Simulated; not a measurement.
# SCsCl2, r2SCAN: a self-consistent calculation at fixed positions

Program: an electronic-structure code (development build), plane waves with its own PAW datasets. The cell is a known structure type with other elements put in, at an estimated volume. It was generated, and needn't be a real material.

## Input

Lengths are in Å, energies in eV and positions fractional. Keys for the starting density, mixing and convergence are left out.

```yaml
crystal:
  lattice:
    - [5.140954, 0.0, 0.0]
    - [1.701704, 4.851147, 0.0]
    - [1.701704, 1.206427, 4.698742]
  atoms:
    - { symbol: S, position: [0.5, 0.5, 0.5] }
    - { symbol: Cs, position: [0.0, 0.0, 0.0] }
    - { symbol: Cl, position: [0.2913, 0.2913, 0.2913] }
    - { symbol: Cl, position: [0.7087, 0.7087, 0.7087] }
kpoints:
  mp_grid: { grid: [4, 4, 4], shift: [0.5, 0.5, 0.5] }
magnetization:
  spin_polarized: false
scf:
  occupations: { method: fermi_dirac }
  lower_state_search: "off"
hamiltonian:
  pseudopotentials: { kind: paw }
  xc: r2scan
basis:
  ecutwfc: 500
```

## Result

- Free energy: -8762.2820 eV per cell, -2190.5705 eV per atom (its zero depends on the PAW datasets)
- Energy extrapolated to zero smearing: -8762.2168 eV per cell
- Valence electrons: 29
- k-points at the start of the run: 10
- Spin: not polarised

Electrons near each atom are the smooth valence density's integral over a sphere (radii in Å: S 1.32, Cs 1.40, Cl 1.28). The spheres may overlap, only waves up to 11 Å⁻¹ are summed, and the values aren't ionic charges.

| Atom | Electrons |
|---|---|
| S 1 | 4.91 |
| Cs 2 | 6.70 |
| Cl 3 | 6.15 |
| Cl 4 | 6.15 |

Long-wave Fourier components of the smooth valence density, as its integral over the cell times exp(-iG·r), in electrons:

| h k l | d, Å | Re | Im |
|---|---|---|---|
| 1 0 0 | 4.699 | -1.40 | 0.00 |
| 0 0 1 | 4.699 | -1.40 | 0.00 |
| 0 1 0 | 4.699 | -1.40 | 0.00 |
| 1 0 1 | 3.833 | -0.06 | 0.00 |
| 0 1 1 | 3.833 | -0.06 | 0.00 |
| 1 1 0 | 3.833 | -0.06 | 0.00 |
| 1 1 1 | 3.826 | 7.34 | 0.00 |
| 1 -1 0 | 2.973 | 12.1 | 0.00 |
| 0 1 -1 | 2.973 | 12.1 | 0.00 |
| 1 0 -1 | 2.973 | 12.1 | 0.00 |
| 1 -1 1 | 2.513 | -1.00 | 0.00 |
| 1 1 -1 | 2.513 | -1.00 | 0.00 |
| 1 -1 -1 | 2.513 | -1.00 | 0.00 |
| 1 1 2 | 2.507 | 6.35 | 0.00 |

This state isn't known to be the ground state.
